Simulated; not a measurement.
# Cr2Ge4, PBE: a self-consistent calculation at fixed positions

Program: an electronic-structure code (development build), plane waves with its own PAW datasets. The cell is a known structure type with other elements put in, at an estimated volume. It was generated, and needn't be a real material.

## Input

Lengths are in Å, energies in eV and positions fractional. Keys for the starting density, mixing and convergence are left out.

```yaml
crystal:
  lattice:
    - [5.974939, 0.0, 0.0]
    - [0.0, 5.375731, 0.0]
    - [0.0, 0.0, 3.14043]
  atoms:
    - { symbol: Cr, position: [0.0, 0.0, 0.0] }
    - { symbol: Cr, position: [0.5, 0.5, 0.5] }
    - { symbol: Ge, position: [0.359, 0.27, 0.0] }
    - { symbol: Ge, position: [0.641, 0.73, 0.0] }
    - { symbol: Ge, position: [0.859, 0.23, 0.5] }
    - { symbol: Ge, position: [0.141, 0.77, 0.5] }
kpoints:
  mp_grid: { grid: [3, 4, 6], shift: [0.5, 0.5, 0.5] }
magnetization:
  spin_polarized: false
scf:
  occupations: { method: fermi_dirac, width: 0.0166 }
  lower_state_search: "off"
hamiltonian:
  pseudopotentials: { kind: paw }
  xc: pbe
basis:
  ecutwfc: 420
```

## Result

- Free energy: -23929.2850 eV per cell, -3988.2142 eV per atom (its zero depends on the PAW datasets)
- Energy extrapolated to zero smearing: -23929.2809 eV per cell
- Valence electrons: 84
- k-points at the start of the run: 12
- Spin: not polarised

Electrons near each atom are the smooth valence density's integral over a sphere (radii in Å: Cr 1.40, Ge 1.40). The spheres may overlap, only waves up to 11 Å⁻¹ are summed, and the values aren't ionic charges.

| Atom | Electrons |
|---|---|
| Cr 1 | 14.40 |
| Cr 2 | 14.40 |
| Ge 3 | 13.25 |
| Ge 4 | 13.25 |
| Ge 5 | 13.25 |
| Ge 6 | 13.25 |

Long-wave Fourier components of the smooth valence density, as its integral over the cell times exp(-iG·r), in electrons:

| h k l | d, Å | Re | Im |
|---|---|---|---|
| 1 1 0 | 3.996 | 25.7 | 0.00 |
| 1 -1 0 | 3.996 | 25.7 | 0.00 |
| 2 0 0 | 2.987 | 11.2 | 0.00 |
| 1 0 1 | 2.780 | -5.30 | 0.00 |
| 1 0 -1 | 2.780 | -5.30 | 0.00 |
| 0 1 1 | 2.712 | 12.9 | 0.00 |
| 0 1 -1 | 2.712 | 12.9 | 0.00 |
| 0 2 0 | 2.688 | -17.6 | 0.00 |
| 2 1 0 | 2.611 | 34.6 | 0.00 |
| 2 -1 0 | 2.611 | -34.6 | 0.00 |
| 1 1 1 | 2.469 | -26.1 | 0.00 |
| 1 1 -1 | 2.469 | -26.1 | 0.00 |
| 1 -1 1 | 2.469 | 26.1 | 0.00 |
| 1 -1 -1 | 2.469 | 26.1 | 0.00 |

This state isn't known to be the ground state.
